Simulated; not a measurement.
# CoN6C6H3, PBE: a self-consistent calculation at fixed positions

Program: an electronic-structure code (development build), plane waves with its own PAW datasets. The cell is strained, with displaced atoms. It was generated, and needn't be a real material.

## Input

Lengths are in Å, energies in eV and positions fractional. Keys for the starting density, mixing and convergence are left out.

```yaml
crystal:
  lattice:
    - [6.482385, 0.04598, 0.045219]
    - [-3.201372, 5.537599, -0.100987]
    - [0.040331, -0.080719, 5.726383]
  atoms:
    - { symbol: Co, position: [0.009579, 0.01376, 0.998987] }
    - { symbol: "N", position: [0.388081, 0.004599, 0.314477] }
    - { symbol: "N", position: [0.000646, 0.375822, 0.321881] }
    - { symbol: "N", position: [0.628075, 0.628572, 0.311822] }
    - { symbol: "N", position: [0.999995, 0.619462, 0.676443] }
    - { symbol: "N", position: [0.630661, 0.008214, 0.674061] }
    - { symbol: "N", position: [0.373376, 0.38123, 0.679757] }
    - { symbol: C, position: [0.245739, 0.008756, 0.200803] }
    - { symbol: C, position: [0.005107, 0.23474, 0.187805] }
    - { symbol: C, position: [0.7663, 0.761384, 0.196884] }
    - { symbol: C, position: [0.990334, 0.749217, 0.804455] }
    - { symbol: C, position: [0.760399, 0.000379, 0.807952] }
    - { symbol: C, position: [0.241798, 0.233822, 0.799345] }
    - { symbol: H, position: [0.502993, 0.007102, 0.498132] }
    - { symbol: H, position: [0.997248, 0.487012, 0.500405] }
    - { symbol: H, position: [0.50406, 0.4967, 0.495211] }
kpoints:
  mp_grid: { grid: [3, 3, 3], shift: [0.0, 0.0, 0.5] }
magnetization:
  spin_polarized: false
scf:
  occupations: { method: fermi_dirac }
  lower_state_search: "off"
hamiltonian:
  pseudopotentials: { kind: paw }
  xc: pbe
basis:
  ecutwfc: 420
```

## Result

- Free energy: -8977.8182 eV per cell, -561.1136 eV per atom (its zero depends on the PAW datasets)
- Energy extrapolated to zero smearing: -8977.8182 eV per cell
- Valence electrons: 74
- k-points at the start of the run: 14
- Spin: not polarised

Electrons near each atom are the smooth valence density's integral over a sphere (radii in Å: Co 1.39, N 1.02, C 1.06, H 0.66). The spheres may overlap, only waves up to 11 Å⁻¹ are summed, and the values aren't ionic charges.

| Atom | Electrons |
|---|---|
| Co 1 | 18.27 |
| N 2 | 5.42 |
| N 3 | 5.39 |
| N 4 | 5.50 |
| N 5 | 5.51 |
| N 6 | 5.37 |
| N 7 | 5.41 |
| C 8 | 4.63 |
| C 9 | 4.68 |
| C 10 | 4.79 |
| C 11 | 4.78 |
| C 12 | 4.57 |
| C 13 | 4.69 |
| H 14 | 0.67 |
| H 15 | 0.74 |
| H 16 | 0.62 |

Long-wave Fourier components of the smooth valence density, as the integral over the cell of the density times exp(-iG·r), in electrons:

| h k l | d, Å | Re | Im |
|---|---|---|---|
| 0 0 1 | 5.724 | 8.46 | -0.16 |
| 1 0 0 | 5.635 | 18.4 | -0.42 |
| 1 -1 0 | 5.564 | 18.2 | 0.59 |
| 0 1 0 | 5.559 | 18.1 | -1.86 |
| 0 1 -1 | 4.045 | 18.2 | -0.61 |
| 1 -1 1 | 4.044 | 18.7 | 0.10 |
| 1 0 -1 | 4.020 | 18.2 | -1.41 |
| 1 0 1 | 4.012 | 18.2 | -0.31 |
| 1 -1 -1 | 3.938 | 18.7 | 0.35 |
| 0 1 1 | 3.933 | 18.3 | -1.42 |
| 2 -1 0 | 3.241 | -0.81 | -0.41 |
| 1 1 0 | 3.237 | -2.55 | -1.43 |
| 1 -2 0 | 3.197 | -1.48 | 1.36 |
| 0 0 2 | 2.862 | -8.60 | -0.43 |

This state isn't known to be the ground state. Spin polarisation was switched off, and a magnetic state may lie much lower.
